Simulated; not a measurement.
# Cd6Y2, r2SCAN: a self-consistent calculation at fixed positions

Program: an electronic-structure code (development build), plane waves with its own PAW datasets. The cell matches entry 1524117 of the Crystallography Open Database, at 1.036 times its volume per atom.

## Input

Lengths are in Å, energies in eV and positions fractional. Keys for the starting density, mixing and convergence are left out.

```yaml
crystal:
  lattice:
    - [3.564186, 5.497064, 0.0]
    - [3.564186, -5.497064, 0.0]
    - [0.0, 0.0, -4.894937]
  atoms:
    - { symbol: Cd, position: [0.8249, 0.1751, 0.75] }
    - { symbol: Cd, position: [0.1751, 0.8249, 0.25] }
    - { symbol: "Y", position: [0.3679, 0.6321, 0.75] }
    - { symbol: "Y", position: [0.6321, 0.3679, 0.25] }
    - { symbol: Cd, position: [0.3079, 0.1179, 0.75] }
    - { symbol: Cd, position: [0.6921, 0.8821, 0.25] }
    - { symbol: Cd, position: [0.1179, 0.3079, 0.25] }
    - { symbol: Cd, position: [0.8821, 0.6921, 0.75] }
kpoints:
  mp_grid: { grid: [3, 3, 4], shift: [0.0, 0.0, 0.5] }
magnetization:
  spin_polarized: false
scf:
  occupations: { method: fermi_dirac }
  lower_state_search: "off"
hamiltonian:
  pseudopotentials: { kind: paw }
  xc: r2scan
basis:
  ecutwfc: 500
```

## Result

- Free energy: -57331.2435 eV per cell, -7166.4054 eV per atom (its zero depends on the PAW datasets)
- Energy extrapolated to zero smearing: -57331.1804 eV per cell
- Valence electrons: 142
- k-points at the start of the run: 8
- Spin: not polarised

Electrons near each atom are the smooth valence density's integral over a sphere (radii in Å: Cd 1.40, Y 1.40). The spheres may overlap, only waves up to 11 Å⁻¹ are summed, and the values aren't ionic charges.

| Atom | Electrons |
|---|---|
| Cd 1 | 18.76 |
| Cd 2 | 18.76 |
| Y 3 | 8.77 |
| Y 4 | 8.77 |
| Cd 5 | 18.79 |
| Cd 6 | 18.79 |
| Cd 7 | 18.79 |
| Cd 8 | 18.79 |

Long-wave Fourier components of the smooth valence density, as its integral over the cell times exp(-iG·r), in electrons:

| h k l | d, Å | Re | Im |
|---|---|---|---|
| 1 0 0 | 5.981 | 18.0 | 0.00 |
| 0 1 0 | 5.981 | 18.0 | 0.00 |
| 1 -1 0 | 5.497 | 3.66 | 0.00 |
| 1 0 1 | 3.788 | -9.82 | 0.00 |
| 1 0 -1 | 3.788 | 9.82 | 0.00 |
| 0 1 1 | 3.788 | 9.82 | 0.00 |
| 0 1 -1 | 3.788 | -9.82 | 0.00 |
| 1 -1 1 | 3.656 | 19.3 | 0.00 |
| 1 -1 -1 | 3.656 | -19.3 | 0.00 |
| 1 1 0 | 3.564 | -11.2 | 0.00 |
| 2 -1 0 | 3.259 | -22.1 | 0.00 |
| 1 -2 0 | 3.259 | -22.1 | 0.00 |
| 2 0 0 | 2.991 | -34.5 | 0.00 |
| 0 2 0 | 2.991 | -34.5 | 0.00 |

This state isn't known to be the ground state.
